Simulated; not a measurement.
# Cr2, a composed functional: a self-consistent calculation at fixed positions

Program: an electronic-structure code (development build), plane waves with its own PAW datasets. The cell is a known structure type with other elements put in, at an estimated volume. It was generated, and needn't be a real material.

## Input

Lengths are in Å, energies in eV and positions fractional. Keys for the starting density, mixing and convergence are left out.

```yaml
crystal:
  lattice:
    - [2.593284, 0.0, 0.0]
    - [-1.296642, 2.245852, 0.0]
    - [0.0, 0.0, 4.064322]
  atoms:
    - { symbol: Cr, position: [0.33333, 0.66667, 0.25] }
    - { symbol: Cr, position: [0.66666, 0.33333, 0.75] }
kpoints:
  mp_grid: { grid: [5, 5, 3], shift: [0, 0, 0] }
magnetization:
  spin_polarized: false
scf:
  occupations: { method: fermi_dirac }
hamiltonian:
  pseudopotentials: { kind: paw }
  xc: { exchange: pbe, correlation: pbe, exx: { coeff: 0.434 } }
basis:
  ecutwfc: 420
```

## Result

The hybrid ran on the mesh above. Its free energy and density were then corrected to a 8×8×5 mesh, by adding the change that a PBE run showed between the two meshes.

- Free energy: -6746.9710 eV per cell, -3373.4855 eV per atom (its zero depends on the PAW datasets)
- Valence electrons: 28
- k-points at the start of the run: 10
- Spin: not polarised

Electrons near each atom are the smooth valence density's integral over a sphere (radii in Å: Cr 1.40). The spheres may overlap, only waves up to 11 Å⁻¹ are summed, and the values aren't ionic charges.

| Atom | Electrons |
|---|---|
| Cr 1 | 13.91 |
| Cr 2 | 13.91 |

Long-wave Fourier components of the smooth valence density, as its integral over the cell times exp(-iG·r), in electrons:

| h k l | d, Å | Re | Im |
|---|---|---|---|
| 0 1 0 | 2.246 | -7.33 | 0.00 |
| 1 0 0 | 2.246 | -7.33 | 0.00 |
| 1 -1 0 | 2.246 | -7.33 | 0.00 |
| 0 0 2 | 2.032 | -13.1 | 0.00 |
| 1 0 1 | 1.966 | -11.0 | 0.00 |
| 1 0 -1 | 1.966 | 11.0 | 0.00 |
| 1 -1 1 | 1.966 | 11.0 | 0.00 |
| 1 -1 -1 | 1.966 | -11.0 | 0.00 |
| 0 1 1 | 1.966 | 11.0 | 0.00 |
| 0 1 -1 | 1.966 | -11.0 | 0.00 |
| 0 1 2 | 1.507 | 4.44 | 0.00 |
| 0 1 -2 | 1.507 | 4.44 | 0.00 |
| 1 0 2 | 1.507 | 4.44 | 0.00 |
| 1 0 -2 | 1.507 | 4.44 | 0.00 |

A later search on this cell and these settings reached a state 503 meV per atom lower, so the state above isn't the ground state.
